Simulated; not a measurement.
# YbHCO, PBE: a self-consistent calculation at fixed positions

Program: an electronic-structure code (development build), plane waves with its own PAW datasets. The system is an isolated atom, molecule or cluster in a periodic box.

## Input

Lengths are in Å, energies in eV and positions fractional. Keys for the starting density, mixing and convergence are left out.

```yaml
crystal:
  lattice:
    - [13.957957, 0.0, 0.0]
    - [0.0, 13.957957, 0.0]
    - [0.0, 0.0, 13.957957]
  atoms:
    - { symbol: Yb, position: [0.5, 0.5, 0.5] }
    - { symbol: H, position: [0.616542646, 0.5, 0.58084919] }
    - { symbol: C, position: [0.353737491, 0.5, 0.601466767] }
    - { symbol: O, position: [0.286041954, 0.5, 0.648429227] }
kpoints:
  mp_grid: { grid: [1, 1, 1], shift: [0.0, 0.0, 0.0] }
magnetization:
  spin_polarized: false
scf:
  occupations: { method: fermi_dirac }
  lower_state_search: "off"
hamiltonian:
  pseudopotentials: { kind: paw }
  xc: pbe
basis:
  ecutwfc: 420
```

## Result

- Free energy: -14625.4146 eV per cell, -3656.3537 eV per atom (its zero depends on the PAW datasets)
- Energy extrapolated to zero smearing: -14625.2833 eV per cell
- Valence electrons: 35
- k-points at the start of the run: 1
- Spin: not polarised

Electrons near each atom are the smooth valence density's integral over a sphere (radii in Å: Yb 1.40, H 0.66, C 1.06, O 0.95). The spheres may overlap, only waves up to 11 Å⁻¹ are summed, and the values aren't ionic charges.

| Atom | Electrons |
|---|---|
| Yb 1 | 22.04 |
| H 2 | 0.64 |
| C 3 | 4.76 |
| O 4 | 5.96 |

Long-wave Fourier components of the smooth valence density, as its integral over the cell times exp(-iG·r), in electrons:

| h k l | d, Å | Re | Im |
|---|---|---|---|
| 0 0 1 | 13.958 | -30.9 | 7.75 |
| 0 1 0 | 13.958 | -34.2 | 0.00 |
| 1 0 0 | 13.958 | -27.7 | -8.09 |
| 0 1 1 | 9.870 | 30.2 | -7.60 |
| 0 1 -1 | 9.870 | 30.2 | 7.60 |
| 1 0 1 | 9.870 | 31.9 | 2.26 |
| 1 0 -1 | 9.870 | 20.0 | 7.99 |
| 1 1 0 | 9.870 | 27.1 | 7.92 |
| 1 -1 0 | 9.870 | 27.1 | 7.92 |
| 1 1 1 | 8.059 | -31.3 | -2.20 |
| 1 1 -1 | 8.059 | -19.6 | -7.81 |
| 1 -1 1 | 8.059 | -31.3 | -2.20 |
| 1 -1 -1 | 8.059 | -19.6 | -7.81 |
| 0 0 2 | 6.979 | 21.7 | -9.91 |

This state isn't known to be the ground state.
